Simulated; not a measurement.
# Sr2H2Br2S4Sn4, LDA: a self-consistent calculation at fixed positions

Program: an electronic-structure code (development build), plane waves with its own PAW datasets. The cell is a stack of two films. It was generated, and needn't be a real material.

## Input

Lengths are in Å, energies in eV and positions fractional. Keys for the starting density, mixing and convergence are left out.

```yaml
crystal:
  lattice:
    - [4.066753, -0.010244, 0.033308]
    - [-0.010676, 4.264028, -0.020178]
    - [0.151329, -0.087972, 18.740898]
  atoms:
    - { symbol: Sr, position: [0.131573, 0.360048, 0.258635] }
    - { symbol: Sr, position: [0.625717, 0.835404, 0.132501] }
    - { symbol: H, position: [0.117659, 0.835288, 0.200096] }
    - { symbol: H, position: [0.609804, 0.339406, 0.192096] }
    - { symbol: Br, position: [0.097813, 0.344974, 0.073069] }
    - { symbol: Br, position: [0.618031, 0.803821, 0.325053] }
    - { symbol: S, position: [0.911938, 0.573538, 0.616689] }
    - { symbol: S, position: [0.413122, 0.086358, 0.501023] }
    - { symbol: S, position: [0.918423, 0.122894, 0.909371] }
    - { symbol: S, position: [0.402681, 0.635216, 0.793184] }
    - { symbol: Sn, position: [0.91263, 0.208402, 0.773447] }
    - { symbol: Sn, position: [0.405089, 0.720957, 0.928151] }
    - { symbol: Sn, position: [0.897051, 0.50538, 0.484634] }
    - { symbol: Sn, position: [0.42431, 0.983495, 0.632171] }
kpoints:
  mp_grid: { grid: [5, 4, 1], shift: [0.5, 0.5, 0.0] }
magnetization:
  spin_polarized: false
scf:
  occupations: { method: fermi_dirac, width: 0.0256 }
  lower_state_search: "off"
hamiltonian:
  pseudopotentials: { kind: paw }
  xc: lda
basis:
  ecutwfc: 420
```

## Result

- Free energy: -39315.3613 eV per cell, -2808.2401 eV per atom (its zero depends on the PAW datasets)
- Energy extrapolated to zero smearing: -39315.3613 eV per cell
- Valence electrons: 116
- k-points at the start of the run: 10
- Spin: not polarised

Electrons near each atom are the smooth valence density's integral over a sphere (radii in Å: Sr 1.40, H 0.66, Br 1.40, S 1.32, Sn 1.40). The spheres may overlap, only waves up to 11 Å⁻¹ are summed, and the values aren't ionic charges.

| Atom | Electrons |
|---|---|
| Sr 1 | 8.07 |
| Sr 2 | 8.07 |
| H 3 | 0.66 |
| H 4 | 0.66 |
| Br 5 | 6.11 |
| Br 6 | 6.09 |
| S 7 | 5.30 |
| S 8 | 5.28 |
| S 9 | 5.27 |
| S 10 | 5.25 |
| Sn 11 | 12.10 |
| Sn 12 | 12.13 |
| Sn 13 | 12.14 |
| Sn 14 | 12.16 |

Long-wave Fourier components of the smooth valence density, as its integral over the cell times exp(-iG·r), in electrons:

| h k l | d, Å | Re | Im |
|---|---|---|---|
| 0 0 1 | 18.738 | -2.58 | 13.3 |
| 0 0 2 | 9.369 | -0.33 | -3.28 |
| 0 0 3 | 6.246 | -10.9 | 9.72 |
| 0 0 4 | 4.685 | 2.78 | 1.49 |
| 0 1 0 | 4.264 | -1.07 | 2.65 |
| 0 1 -1 | 4.166 | -1.18 | -4.13 |
| 0 1 1 | 4.149 | 5.75 | 12.7 |
| 1 0 0 | 4.066 | -0.33 | 1.00 |
| 1 0 1 | 3.987 | -2.66 | -7.25 |
| 1 0 -1 | 3.961 | -5.04 | -4.79 |
| 0 1 -2 | 3.895 | -4.94 | 17.9 |
| 0 1 2 | 3.867 | -8.61 | 1.39 |
| 1 0 2 | 3.752 | -4.04 | 3.65 |
| 0 0 5 | 3.748 | -11.7 | 1.47 |

This state isn't known to be the ground state.
